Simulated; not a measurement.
# Ho2Se4, PBE: a self-consistent calculation at fixed positions

Program: an electronic-structure code (development build), plane waves with its own PAW datasets. The cell is a known structure type with other elements put in, then strained and with its atoms displaced. It was generated, and needn't be a real material.

## Input

Lengths are in Å, energies in eV and positions fractional. Keys for the starting density, mixing and convergence are left out.

```yaml
crystal:
  lattice:
    - [4.301405, -0.030935, -0.079668]
    - [-0.030935, 4.521649, 0.019033]
    - [-0.1392, 0.033256, 7.841929]
  atoms:
    - { symbol: Ho, position: [0.258279, 0.249405, 0.180328] }
    - { symbol: Ho, position: [0.745469, 0.747687, 0.811188] }
    - { symbol: Se, position: [0.262224, 0.240598, 0.642581] }
    - { symbol: Se, position: [0.736437, 0.738624, 0.362791] }
    - { symbol: Se, position: [0.73698, 0.257173, 0.013237] }
    - { symbol: Se, position: [0.256445, 0.74766, 0.011684] }
kpoints:
  mp_grid: { grid: [4, 4, 3], shift: [0.0, 0.0, 0.0] }
magnetization:
  spin_polarized: false
scf:
  occupations: { method: fermi_dirac }
  lower_state_search: "off"
hamiltonian:
  pseudopotentials: { kind: paw }
  xc: pbe
basis:
  ecutwfc: 420
```

## Result

- Free energy: -44515.1081 eV per cell, -7419.1847 eV per atom (its zero depends on the PAW datasets)
- Energy extrapolated to zero smearing: -44514.4992 eV per cell
- Valence electrons: 106
- k-points at the start of the run: 26
- Spin: not polarised

Electrons near each atom are the smooth valence density's integral over a sphere (radii in Å: Ho 1.40, Se 1.40). The spheres may overlap, only waves up to 11 Å⁻¹ are summed, and the values aren't ionic charges.

| Atom | Electrons |
|---|---|
| Ho 1 | 19.20 |
| Ho 2 | 18.98 |
| Se 3 | 14.74 |
| Se 4 | 14.72 |
| Se 5 | 15.33 |
| Se 6 | 15.31 |

Long-wave Fourier components of the smooth valence density, as its integral over the cell times exp(-iG·r), in electrons:

| h k l | d, Å | Re | Im |
|---|---|---|---|
| 0 0 1 | 7.838 | 26.1 | -1.62 |
| 0 1 0 | 4.521 | -1.14 | -0.04 |
| 1 0 0 | 4.299 | -5.04 | -0.07 |
| 0 1 1 | 3.930 | -10.4 | -0.02 |
| 0 0 2 | 3.919 | -1.11 | -4.95 |
| 0 1 -1 | 3.903 | 8.93 | -2.15 |
| 1 0 -1 | 3.828 | 8.53 | -1.64 |
| 1 0 1 | 3.713 | -9.83 | -0.62 |
| 1 -1 0 | 3.137 | 27.7 | -2.75 |
| 1 1 0 | 3.094 | -27.3 | -1.32 |
| 0 1 2 | 2.973 | -41.8 | -1.76 |
| 1 0 -2 | 2.950 | 40.3 | -0.80 |
| 0 1 -2 | 2.950 | 40.5 | 1.17 |
| 1 -1 -1 | 2.945 | -24.5 | -2.36 |

This state isn't known to be the ground state.
